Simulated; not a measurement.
# H2S, r2SCAN: a self-consistent calculation at fixed positions

Program: an electronic-structure code (development build), plane waves with its own PAW datasets. The cell matches entry 1539470 of the Crystallography Open Database, at 0.987 times its volume per atom.

## Input

Lengths are in Å, energies in eV and positions fractional. Keys for the starting density, mixing and convergence are left out.

```yaml
crystal:
  lattice:
    - [0.0, 2.886111, 2.886111]
    - [2.886111, 0.0, 2.886111]
    - [2.886111, 2.886111, 0.0]
  atoms:
    - { symbol: H, position: [0.25, 0.25, 0.25] }
    - { symbol: H, position: [0.75, 0.75, 0.75] }
    - { symbol: S, position: [0.0, 0.0, 0.0] }
kpoints:
  mp_grid: { grid: [5, 5, 5], shift: [0.0, 0.0, 0.0] }
magnetization:
  spin_polarized: false
scf:
  occupations: { method: fermi_dirac }
  lower_state_search: "off"
hamiltonian:
  pseudopotentials: { kind: paw }
  xc: r2scan
basis:
  ecutwfc: 500
```

## Result

- Free energy: -932.8055 eV per cell, -310.9352 eV per atom (its zero depends on the PAW datasets)
- Energy extrapolated to zero smearing: -932.7764 eV per cell
- Valence electrons: 8
- k-points at the start of the run: 10
- Spin: not polarised

Electrons near each atom are the smooth valence density's integral over a sphere (radii in Å: H 0.66, S 1.32). The spheres may overlap, only waves up to 11 Å⁻¹ are summed, and the values aren't ionic charges.

| Atom | Electrons |
|---|---|
| H 1 | 0.37 |
| H 2 | 0.37 |
| S 3 | 4.80 |

Long-wave Fourier components of the smooth valence density, as its integral over the cell times exp(-iG·r), in electrons:

| h k l | d, Å | Re | Im |
|---|---|---|---|
| 0 0 1 | 3.333 | 2.93 | 0.00 |
| 0 1 0 | 3.333 | 2.93 | 0.00 |
| 1 0 0 | 3.333 | 2.93 | 0.00 |
| 1 1 1 | 3.333 | 2.93 | 0.00 |
| 0 1 1 | 2.886 | 1.35 | 0.00 |
| 1 0 1 | 2.886 | 1.35 | 0.00 |
| 1 1 0 | 2.886 | 1.35 | 0.00 |
| 0 1 -1 | 2.041 | 1.37 | 0.00 |
| 1 0 -1 | 2.041 | 1.37 | 0.00 |
| 1 1 2 | 2.041 | 1.37 | 0.00 |
| 1 2 1 | 2.041 | 1.37 | 0.00 |
| 1 -1 0 | 2.041 | 1.37 | 0.00 |
| 2 1 1 | 2.041 | 1.37 | 0.00 |
| 0 1 2 | 1.740 | 0.31 | 0.00 |

This state isn't known to be the ground state.
